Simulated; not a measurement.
# GeS4SrLi2, r2SCAN: a self-consistent calculation at fixed positions

Program: an electronic-structure code (development build), plane waves with its own PAW datasets. The cell matches entry 1550651 of the Crystallography Open Database, at 0.991 times its volume per atom.

## Input

Lengths are in Å, energies in eV and positions fractional. Keys for the starting density, mixing and convergence are left out.

```yaml
crystal:
  lattice:
    - [-3.261084, 3.261084, 3.863752]
    - [3.261084, -3.261084, 3.863752]
    - [3.261084, 3.261084, -3.863752]
  atoms:
    - { symbol: Ge, position: [0.5, 0.5, 0.0] }
    - { symbol: S, position: [0.14205, 0.53335, 0.0] }
    - { symbol: S, position: [0.46665, 0.46665, 0.6087] }
    - { symbol: S, position: [0.53335, 0.14205, 0.0] }
    - { symbol: S, position: [0.85795, 0.85795, 0.3913] }
    - { symbol: Sr, position: [0.0, 0.0, 0.0] }
    - { symbol: Li, position: [0.75, 0.25, 0.5] }
    - { symbol: Li, position: [0.25, 0.75, 0.5] }
kpoints:
  mp_grid: { grid: [4, 4, 4], shift: [0.0, 0.0, 0.0] }
magnetization:
  spin_polarized: false
scf:
  occupations: { method: methfessel_paxton, width: 0.243 }
  lower_state_search: "off"
hamiltonian:
  pseudopotentials: { kind: paw }
  xc: r2scan
basis:
  ecutwfc: 500
```

## Result

- Free energy: -11903.0289 eV per cell, -1487.8786 eV per atom (its zero depends on the PAW datasets)
- Energy extrapolated to zero smearing: -11903.0289 eV per cell
- Valence electrons: 54
- k-points at the start of the run: 13
- Spin: not polarised

Electrons near each atom are the smooth valence density's integral over a sphere (radii in Å: Ge 1.40, S 1.32, Sr 1.40, Li 1.40). The spheres may overlap, only waves up to 11 Å⁻¹ are summed, and the values aren't ionic charges.

| Atom | Electrons |
|---|---|
| Ge 1 | 13.48 |
| S 2 | 5.45 |
| S 3 | 5.45 |
| S 4 | 5.45 |
| S 5 | 5.45 |
| Sr 6 | 7.99 |
| Li 7 | 2.83 |
| Li 8 | 2.83 |

Long-wave Fourier components of the smooth valence density, as its integral over the cell times exp(-iG·r), in electrons:

| h k l | d, Å | Re | Im |
|---|---|---|---|
| 0 1 0 | 4.984 | -7.91 | 0.00 |
| 0 1 -1 | 4.984 | -7.91 | 0.00 |
| 1 0 0 | 4.984 | -7.91 | 0.00 |
| 1 0 -1 | 4.984 | -7.91 | 0.00 |
| 0 0 1 | 4.612 | 15.7 | 0.00 |
| 1 -1 0 | 4.612 | 15.7 | 0.00 |
| 1 1 -1 | 3.864 | 5.69 | 0.00 |
| 1 -1 1 | 3.261 | 9.38 | 0.00 |
| 1 -1 -1 | 3.261 | 9.38 | 0.00 |
| 0 2 -1 | 2.962 | 17.2 | -8.36 |
| 1 1 0 | 2.962 | 17.2 | 8.36 |
| 1 1 -2 | 2.962 | 17.2 | 8.36 |
| 2 0 -1 | 2.962 | 17.2 | -8.36 |
| 0 1 1 | 2.729 | -3.72 | -4.64 |

This state isn't known to be the ground state.
